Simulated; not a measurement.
# S4GeHgCu2, PBE: a self-consistent calculation at fixed positions

Program: an electronic-structure code (development build), plane waves with its own PAW datasets. The cell is strained, with displaced atoms. It was generated, and needn't be a real material.

## Input

Lengths are in Å, energies in eV and positions fractional. Keys for the starting density, mixing and convergence are left out.

```yaml
crystal:
  lattice:
    - [-0.102731, 5.454094, -0.126339]
    - [5.322542, -0.102731, 0.032276]
    - [2.578901, 2.797044, -5.309004]
  atoms:
    - { symbol: S, position: [0.40254, 0.394045, 0.743614] }
    - { symbol: S, position: [0.586187, 0.143117, 0.259075] }
    - { symbol: S, position: [0.888595, 0.879898, 0.714887] }
    - { symbol: S, position: [0.120367, 0.599775, 0.269746] }
    - { symbol: Ge, position: [0.496095, 0.52043, 0.996542] }
    - { symbol: Hg, position: [0.015152, 0.983951, 0.002491] }
    - { symbol: Cu, position: [0.748938, 0.222627, 0.507483], spin: 1, spin_axis: [0.39484, 0.42824, -0.81284] }
    - { symbol: Cu, position: [0.243458, 0.749675, 0.512923], spin: 1, spin_axis: [0.39484, 0.42824, -0.81284] }
kpoints:
  mp_grid: { grid: [4, 4, 4], shift: [0.0, 0.0, 0.0] }
magnetization:
  noncollinear: true
  spin_orbit: false
scf:
  occupations: { method: fermi_dirac }
hamiltonian:
  pseudopotentials: { kind: paw }
  xc: pbe
basis:
  ecutwfc: 420
```

## Result

- Free energy: -34968.7961 eV per cell, -4371.0995 eV per atom (its zero depends on the PAW datasets)
- Energy extrapolated to zero smearing: -34968.7904 eV per cell
- Valence electrons: 96
- k-points at the start of the run: 36
- Spin: spinor wavefunctions, with every site's spin moment under 0.01 μB

Electrons near each atom are the smooth valence density's integral over a sphere (radii in Å: S 1.32, Ge 1.40, Hg 1.40, Cu 1.40). The spheres may overlap, only waves up to 11 Å⁻¹ are summed, and the values aren't ionic charges.

| Atom | Electrons |
|---|---|
| S 1 | 5.50 |
| S 2 | 5.45 |
| S 3 | 5.60 |
| S 4 | 5.53 |
| Ge 5 | 13.27 |
| Hg 6 | 18.77 |
| Cu 7 | 18.88 |
| Cu 8 | 18.95 |

Long-wave Fourier components of the smooth valence density, as its integral over the cell times exp(-iG·r), in electrons:

| h k l | d, Å | Re | Im |
|---|---|---|---|
| 0 0 1 | 5.258 | -7.54 | 2.11 |
| 1 0 1 | 4.930 | 2.87 | -2.35 |
| 0 1 0 | 4.767 | 6.44 | 2.79 |
| 1 0 0 | 4.748 | 4.32 | -2.23 |
| 0 1 1 | 4.726 | -0.20 | 2.31 |
| 1 -1 0 | 3.880 | -6.43 | -0.44 |
| 1 1 1 | 3.736 | -6.37 | -1.49 |
| 1 -1 1 | 3.184 | 51.5 | 6.47 |
| 1 1 2 | 3.080 | 51.9 | -12.1 |
| 1 -1 -1 | 3.063 | 51.4 | -11.5 |
| 1 1 0 | 3.011 | 51.3 | 12.6 |
| 1 0 2 | 3.011 | 4.01 | -2.28 |
| 0 1 -1 | 2.941 | 1.41 | 1.89 |
| 0 1 2 | 2.913 | 7.45 | 1.08 |

This state isn't known to be the ground state.
